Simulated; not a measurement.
# IrSnF12FeNb, LDA: a self-consistent calculation at fixed positions

Program: an electronic-structure code (development build), plane waves with its own PAW datasets. The cell is a stack of two films. It was generated, and needn't be a real material.

## Input

Lengths are in Å, energies in eV and positions fractional. Keys for the starting density, mixing and convergence are left out.

```yaml
crystal:
  lattice:
    - [5.346652, 0.001666, 0.064018]
    - [-2.671835, 4.778549, -0.013108]
    - [0.11857, 0.039168, 10.001635]
  atoms:
    - { symbol: Ir, position: [0.4714, 0.990416, 0.174393] }
    - { symbol: Sn, position: [0.800517, 0.663899, 0.397086] }
    - { symbol: F, position: [0.834409, 0.965219, 0.050735] }
    - { symbol: F, position: [0.455639, 0.350871, 0.060128] }
    - { symbol: F, position: [0.063319, 0.572458, 0.058643] }
    - { symbol: F, position: [0.072234, 0.985311, 0.284398] }
    - { symbol: F, position: [0.46261, 0.587319, 0.275536] }
    - { symbol: F, position: [0.846221, 0.381464, 0.263354] }
    - { symbol: F, position: [0.424286, 0.149307, 0.596343] }
    - { symbol: F, position: [0.75222, 0.047391, 0.777861] }
    - { symbol: F, position: [0.903573, 0.186131, 0.497296] }
    - { symbol: F, position: [0.163429, 0.524228, 0.738273] }
    - { symbol: F, position: [0.860736, 0.6483, 0.553199] }
    - { symbol: F, position: [0.675418, 0.476803, 0.81172] }
    - { symbol: Fe, position: [0.491, 0.686354, 0.896275] }
    - { symbol: Nb, position: [0.808134, 0.33713, 0.678838] }
kpoints:
  mp_grid: { grid: [4, 4, 2], shift: [0.0, 0.0, 0.0] }
magnetization:
  spin_polarized: false
scf:
  occupations: { method: fermi_dirac, width: 0.0195 }
  lower_state_search: "off"
hamiltonian:
  pseudopotentials: { kind: paw }
  xc: lda
basis:
  ecutwfc: 420
```

## Result

- Free energy: -35916.0197 eV per cell, -2244.7512 eV per atom (its zero depends on the PAW datasets)
- Energy extrapolated to zero smearing: -35916.0008 eV per cell
- Valence electrons: 144
- k-points at the start of the run: 20
- Spin: not polarised

Electrons near each atom are the smooth valence density's integral over a sphere (radii in Å: Ir 1.40, Sn 1.40, F 0.96, Fe 1.40, Nb 1.40). The spheres may overlap, only waves up to 11 Å⁻¹ are summed, and the values aren't ionic charges.

| Atom | Electrons |
|---|---|
| Ir 1 | 15.11 |
| Sn 2 | 13.45 |
| F 3 | 6.50 |
| F 4 | 6.52 |
| F 5 | 6.48 |
| F 6 | 6.63 |
| F 7 | 6.59 |
| F 8 | 6.58 |
| F 9 | 6.66 |
| F 10 | 6.79 |
| F 11 | 6.62 |
| F 12 | 6.78 |
| F 13 | 7.03 |
| F 14 | 6.76 |
| Fe 15 | 15.02 |
| Nb 16 | 12.77 |

Long-wave Fourier components of the smooth valence density, as its integral over the cell times exp(-iG·r), in electrons:

| h k l | d, Å | Re | Im |
|---|---|---|---|
| 0 0 1 | 9.999 | 4.67 | -3.79 |
| 0 0 2 | 5.000 | -13.9 | -5.77 |
| 0 1 0 | 4.779 | -13.4 | 5.02 |
| 1 0 0 | 4.667 | -9.54 | 29.8 |
| 1 -1 0 | 4.665 | -8.57 | 0.44 |
| 0 1 1 | 4.325 | 9.26 | -5.31 |
| 0 1 -1 | 4.299 | -5.41 | 24.9 |
| 1 0 1 | 4.269 | -30.9 | -14.4 |
| 1 -1 1 | 4.255 | -12.5 | 13.1 |
| 1 -1 -1 | 4.200 | 10.9 | 25.6 |
| 1 0 -1 | 4.189 | -15.3 | -12.0 |
| 0 1 2 | 3.468 | -23.2 | -7.93 |
| 1 0 2 | 3.454 | -2.15 | -1.84 |
| 0 1 -2 | 3.441 | 24.7 | 20.9 |

This state isn't known to be the ground state.
